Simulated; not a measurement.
# Tm2RuIn, PBEsol: a self-consistent calculation at fixed positions

Program: an electronic-structure code (development build), plane waves with its own PAW datasets. The cell is disordered. It was generated, and needn't be a real material.

## Input

Lengths are in Å, energies in eV and positions fractional. Keys for the starting density, mixing and convergence are left out.

```yaml
crystal:
  lattice:
    - [4.322141, 0.454962, -0.684339]
    - [0.086331, 4.202507, -0.521465]
    - [-0.330635, -0.437713, 4.971214]
  atoms:
    - { symbol: Tm, position: [0.960085, 0.305028, 0.499667] }
    - { symbol: Tm, position: [0.679884, 0.72835, 0.952888] }
    - { symbol: Ru, position: [0.489898, 0.895371, 0.439403] }
    - { symbol: In, position: [0.280978, 0.367263, 0.100106] }
kpoints:
  mp_grid: { grid: [4, 5, 4], shift: [0.5, 0.5, 0.5] }
magnetization:
  spin_polarized: false
scf:
  occupations: { method: fermi_dirac, width: 0.0671 }
  lower_state_search: "off"
hamiltonian:
  pseudopotentials: { kind: paw }
  xc: pbesol
basis:
  ecutwfc: 420
```

## Result

- Free energy: -36931.8301 eV per cell, -9232.9575 eV per atom (its zero depends on the PAW datasets)
- Energy extrapolated to zero smearing: -36931.6403 eV per cell
- Valence electrons: 75
- k-points at the start of the run: 40
- Spin: not polarised

Electrons near each atom are the smooth valence density's integral over a sphere (radii in Å: Tm 1.40, Ru 1.40, In 1.40). The spheres may overlap, only waves up to 11 Å⁻¹ are summed, and the values aren't ionic charges.

| Atom | Electrons |
|---|---|
| Tm 1 | 21.09 |
| Tm 2 | 21.14 |
| Ru 3 | 15.23 |
| In 4 | 11.82 |

Long-wave Fourier components of the smooth valence density, as its integral over the cell times exp(-iG·r), in electrons:

| h k l | d, Å | Re | Im |
|---|---|---|---|
| 0 0 1 | 4.785 | -4.68 | -5.31 |
| 1 0 0 | 4.262 | -4.18 | 11.2 |
| 0 1 0 | 4.121 | -5.46 | 1.31 |
| 1 0 -1 | 3.567 | -4.96 | 1.43 |
| 0 1 -1 | 3.454 | -2.97 | 21.3 |
| 1 1 0 | 3.120 | -27.3 | -25.2 |
| 1 1 -1 | 3.050 | -11.8 | 16.9 |
| 1 0 1 | 2.901 | -22.2 | 6.65 |
| 0 1 1 | 2.871 | -13.0 | 18.9 |
| 1 -1 0 | 2.827 | 4.54 | 25.9 |
| 1 -1 -1 | 2.444 | 28.1 | -12.1 |
| 1 -1 1 | 2.424 | 32.5 | -5.64 |
| 0 0 2 | 2.393 | 32.1 | 7.21 |
| 1 1 1 | 2.323 | -4.12 | 15.2 |

This state isn't known to be the ground state.
